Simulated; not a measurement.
# EuCl2, LDA +U with spin-orbit coupling: a self-consistent calculation at fixed positions

Program: an electronic-structure code (development build), plane waves with its own PAW datasets. The cell is a known structure type with other elements put in, at an estimated volume. It was generated, and needn't be a real material.

## Input

Lengths are in Å, energies in eV and positions fractional. Keys for the starting density, mixing and convergence are left out.

```yaml
crystal:
  lattice:
    - [0.0, 3.38594835, 3.38594835]
    - [3.38594835, 0.0, 3.38594835]
    - [3.38594835, 3.38594835, 0.0]
  atoms:
    - { symbol: Eu, position: [0.0, 0.0, 0.0] }
    - { symbol: Cl, position: [0.25, 0.25, 0.25] }
    - { symbol: Cl, position: [0.75, 0.75, 0.75] }
kpoints:
  mp_grid: { grid: [5, 5, 5], shift: [0.0, 0.0, 0.0] }
magnetization:
  noncollinear: true
  spin_orbit: true
scf:
  occupations: { method: fermi_dirac, width: 0.0623 }
hamiltonian:
  pseudopotentials: { kind: paw_fr }
  xc: lda
  hubbard:
    projectors: all-electron-ortho-atomic
    sites: [{ species: Eu, l: f, u_eff: 6.91 }]
basis:
  ecutwfc: 420
```

## Result

- Free energy: -10662.2185 eV per cell, -3554.0728 eV per atom (its zero depends on the PAW datasets)
- Energy extrapolated to zero smearing: -10662.1766 eV per cell
- Valence electrons: 31
- k-points at the start of the run: 10
- Spin: spinor wavefunctions, with every site's spin moment under 0.01 μB

Electrons near each atom are the smooth valence density's integral over a sphere (radii in Å: Eu 1.40, Cl 1.28). The spheres may overlap, only waves up to 11 Å⁻¹ are summed, and the values aren't ionic charges.

| Atom | Electrons |
|---|---|
| Eu 1 | 14.71 |
| Cl 2 | 6.24 |
| Cl 3 | 6.24 |

Eigenvalues of the Hubbard occupation matrices (spin and orbital together):

- Eu 1 4f: 0.00 0.00 0.00 0.00 0.01 0.01 0.34 0.34 1.00 1.00 1.00 1.00 1.00 1.00

Long-wave Fourier components of the smooth valence density, as the integral over the cell of the density times exp(-iG·r), in electrons:

| h k l | d, Å | Re | Im |
|---|---|---|---|
| 0 0 1 | 3.910 | 11.7 | 0.00 |
| 0 1 0 | 3.910 | 11.7 | 0.00 |
| 1 0 0 | 3.910 | 11.7 | 0.00 |
| 1 1 1 | 3.910 | 11.7 | 0.00 |
| 0 1 1 | 3.386 | 2.46 | 0.00 |
| 1 0 1 | 3.386 | 2.46 | 0.00 |
| 1 1 0 | 3.386 | 2.46 | 0.00 |
| 0 1 -1 | 2.394 | 12.4 | 0.00 |
| 1 0 -1 | 2.394 | 12.4 | 0.00 |
| 1 1 2 | 2.394 | 12.4 | 0.00 |
| 1 2 1 | 2.394 | 12.4 | 0.00 |
| 1 -1 0 | 2.394 | 12.4 | 0.00 |
| 2 1 1 | 2.394 | 12.4 | 0.00 |
| 0 1 2 | 2.042 | 6.17 | 0.00 |

A later search on this cell and these settings reached a state 2521 meV per atom lower, so the state above isn't the ground state.
